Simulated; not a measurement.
# CaSr2Bi2, r2SCAN0: a self-consistent calculation at fixed positions

Program: an electronic-structure code (development build), plane waves with its own PAW datasets. The cell is a known structure type with other elements put in, at an estimated volume. It was generated, and needn't be a real material.

## Input

Lengths are in Å, energies in eV and positions fractional. Keys for the starting density, mixing and convergence are left out.

```yaml
crystal:
  lattice:
    - [5.038027, 0.0, 0.0]
    - [-2.519014, 4.363062, 0.0]
    - [0.0, 0.0, 8.160504]
  atoms:
    - { symbol: Ca, position: [0.0, 0.0, 0.0] }
    - { symbol: Sr, position: [0.3333, 0.6667, 0.6301] }
    - { symbol: Sr, position: [0.6667, 0.3333, 0.3699] }
    - { symbol: Bi, position: [0.3333, 0.6667, 0.2413] }
    - { symbol: Bi, position: [0.6667, 0.3333, 0.7587] }
kpoints:
  mp_grid: { grid: [3, 3, 1], shift: [0, 0, 0] }
magnetization:
  spin_polarized: false
scf:
  occupations: { method: fermi_dirac, width: 0.0598 }
hamiltonian:
  pseudopotentials: { kind: paw }
  xc: r2scan0
basis:
  ecutwfc: 500
```

## Result

The hybrid ran on the mesh above. Its free energy and density were then corrected to a 4×4×3 mesh, by adding the change that an r2SCAN run showed between the two meshes.

- Free energy: -33753.0201 eV per cell, -6750.6040 eV per atom (its zero depends on the PAW datasets)
- Valence electrons: 60
- k-points at the start of the run: 4
- Spin: not polarised

Electrons near each atom are the smooth valence density's integral over a sphere (radii in Å: Ca 1.40, Sr 1.40, Bi 1.40). The spheres may overlap, only waves up to 11 Å⁻¹ are summed, and the values aren't ionic charges.

| Atom | Electrons |
|---|---|
| Ca 1 | 8.23 |
| Sr 2 | 8.12 |
| Sr 3 | 8.12 |
| Bi 4 | 13.14 |
| Bi 5 | 13.14 |

Long-wave Fourier components of the smooth valence density, as its integral over the cell times exp(-iG·r), in electrons:

| h k l | d, Å | Re | Im |
|---|---|---|---|
| 0 0 1 | 8.161 | -1.45 | 0.00 |
| 0 1 0 | 4.363 | -10.4 | 0.00 |
| 1 0 0 | 4.363 | -10.4 | 0.00 |
| 1 -1 0 | 4.363 | -10.4 | 0.00 |
| 0 0 2 | 4.080 | -15.0 | 0.00 |
| 0 1 1 | 3.848 | 20.1 | 0.00 |
| 0 1 -1 | 3.848 | 0.10 | 0.00 |
| 1 0 1 | 3.848 | 0.10 | 0.00 |
| 1 0 -1 | 3.848 | 20.1 | 0.00 |
| 1 -1 1 | 3.848 | 20.1 | 0.00 |
| 1 -1 -1 | 3.848 | 0.11 | 0.00 |
| 0 1 2 | 2.980 | 22.9 | 0.00 |
| 0 1 -2 | 2.980 | 4.16 | 0.00 |
| 1 0 2 | 2.980 | 4.16 | 0.00 |

This state isn't known to be the ground state.
